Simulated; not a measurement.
# Pr2Ni4Si4, r2SCAN: a self-consistent calculation at fixed positions

Program: an electronic-structure code (development build), plane waves with its own PAW datasets. The cell is a crystal's, with a point defect. It was generated, and needn't be a real material.

## Input

Lengths are in Å, energies in eV and positions fractional. Keys for the starting density, mixing and convergence are left out.

```yaml
crystal:
  lattice:
    - [-2.17325, 5.817023, 4.674121]
    - [4.151347, -0.082813, 0.022397]
    - [2.007624, 1.972591, -4.786082]
  atoms:
    - { symbol: Pr, position: [0.999438, 0.992749, 0.004813] }
    - { symbol: Pr, position: [0.49285, 0.994182, 0.498076] }
    - { symbol: Ni, position: [0.375986, 0.255363, 0.879367] }
    - { symbol: Ni, position: [0.880287, 0.244338, 0.376493] }
    - { symbol: Si, position: [0.12427, 0.742236, 0.624182] }
    - { symbol: Ni, position: [0.629457, 0.755973, 0.12181] }
    - { symbol: Si, position: [0.1881, 0.375282, 0.444549] }
    - { symbol: Ni, position: [0.684331, 0.370421, 0.947421] }
    - { symbol: Si, position: [0.31778, 0.637806, 0.054317] }
    - { symbol: Si, position: [0.821588, 0.635295, 0.561437] }
kpoints:
  mp_grid: { grid: [3, 5, 4], shift: [0.5, 0.5, 0.0] }
magnetization:
  spin_polarized: false
scf:
  occupations: { method: fermi_dirac }
  lower_state_search: standard
hamiltonian:
  pseudopotentials: { kind: paw }
  xc: r2scan
basis:
  ecutwfc: 500
```

## Result

- Free energy: -39837.0545 eV per cell, -3983.7055 eV per atom (its zero depends on the PAW datasets)
- Energy extrapolated to zero smearing: -39836.7174 eV per cell
- Valence electrons: 114
- k-points at the start of the run: 31
- Spin: not polarised

Electrons near each atom are the smooth valence density's integral over a sphere (radii in Å: Pr 1.40, Ni 1.38, Si 1.40). The spheres may overlap, only waves up to 11 Å⁻¹ are summed, and the values aren't ionic charges.

| Atom | Electrons |
|---|---|
| Pr 1 | 10.48 |
| Pr 2 | 10.48 |
| Ni 3 | 18.03 |
| Ni 4 | 18.03 |
| Si 5 | 3.86 |
| Ni 6 | 17.92 |
| Si 7 | 3.87 |
| Ni 8 | 17.92 |
| Si 9 | 3.79 |
| Si 10 | 3.79 |

Long-wave Fourier components of the smooth valence density, as its integral over the cell times exp(-iG·r), in electrons:

| h k l | d, Å | Re | Im |
|---|---|---|---|
| 1 0 0 | 7.136 | -14.7 | 22.0 |
| 0 0 1 | 4.992 | 23.0 | -5.56 |
| 1 0 -1 | 4.768 | -34.2 | 14.9 |
| 0 1 0 | 3.818 | 1.29 | -22.0 |
| 1 -1 -1 | 3.790 | 1.08 | -23.2 |
| 1 -1 0 | 3.671 | 4.97 | -2.04 |
| 1 0 1 | 3.639 | -0.53 | -3.12 |
| 2 0 0 | 3.568 | 0.93 | 4.41 |
| 0 1 1 | 3.540 | 3.15 | -4.08 |
| 2 0 -1 | 3.388 | -3.67 | -15.7 |
| 2 -1 -1 | 3.183 | 1.27 | -14.4 |
| 1 1 0 | 3.127 | 2.73 | -12.3 |
| 2 -1 0 | 2.898 | -14.3 | 1.56 |
| 1 1 1 | 2.782 | -14.8 | 1.68 |

This state isn't known to be the ground state.
